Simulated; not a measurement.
# ZrK, PBE: a self-consistent calculation at fixed positions

Program: an electronic-structure code (development build), plane waves with its own PAW datasets. The cell is a known structure type with other elements put in, at an estimated volume. It was generated, and needn't be a real material.

## Input

Lengths are in Å, energies in eV and positions fractional. Keys for the starting density, mixing and convergence are left out.

```yaml
crystal:
  lattice:
    - [4.42238, 0.0, 0.0]
    - [0.0, 4.42238, 0.0]
    - [0.0, 0.0, 4.42238]
  atoms:
    - { symbol: Zr, position: [0.5, 0.5, 0.5] }
    - { symbol: K, position: [0.0, 0.0, 0.0] }
kpoints:
  mp_grid: { grid: [4, 4, 4], shift: [0.0, 0.0, 0.0] }
magnetization:
  spin_polarized: false
scf:
  occupations: { method: fermi_dirac }
  lower_state_search: "off"
hamiltonian:
  pseudopotentials: { kind: paw }
  xc: pbe
basis:
  ecutwfc: 420
```

## Result

- Free energy: -5718.1701 eV per cell, -2859.0851 eV per atom (its zero depends on the PAW datasets)
- Energy extrapolated to zero smearing: -5718.0796 eV per cell
- Valence electrons: 21
- k-points at the start of the run: 10
- Spin: not polarised

Electrons near each atom are the smooth valence density's integral over a sphere (radii in Å: Zr 1.40, K 1.40). The spheres may overlap, only waves up to 11 Å⁻¹ are summed, and the values aren't ionic charges.

| Atom | Electrons |
|---|---|
| Zr 1 | 9.68 |
| K 2 | 7.87 |

Long-wave Fourier components of the smooth valence density, as its integral over the cell times exp(-iG·r), in electrons:

| h k l | d, Å | Re | Im |
|---|---|---|---|
| 0 0 1 | 4.422 | -1.63 | 0.00 |
| 0 1 0 | 4.422 | -1.63 | 0.00 |
| 1 0 0 | 4.422 | -1.63 | 0.00 |
| 0 1 1 | 3.127 | 11.3 | 0.00 |
| 0 1 -1 | 3.127 | 11.3 | 0.00 |
| 1 0 1 | 3.127 | 11.3 | 0.00 |
| 1 0 -1 | 3.127 | 11.3 | 0.00 |
| 1 1 0 | 3.127 | 11.3 | 0.00 |
| 1 -1 0 | 3.127 | 11.3 | 0.00 |
| 1 1 1 | 2.553 | -0.46 | 0.00 |
| 1 1 -1 | 2.553 | -0.46 | 0.00 |
| 1 -1 1 | 2.553 | -0.46 | 0.00 |
| 1 -1 -1 | 2.553 | -0.46 | 0.00 |
| 0 0 2 | 2.211 | 7.60 | 0.00 |

This state isn't known to be the ground state.
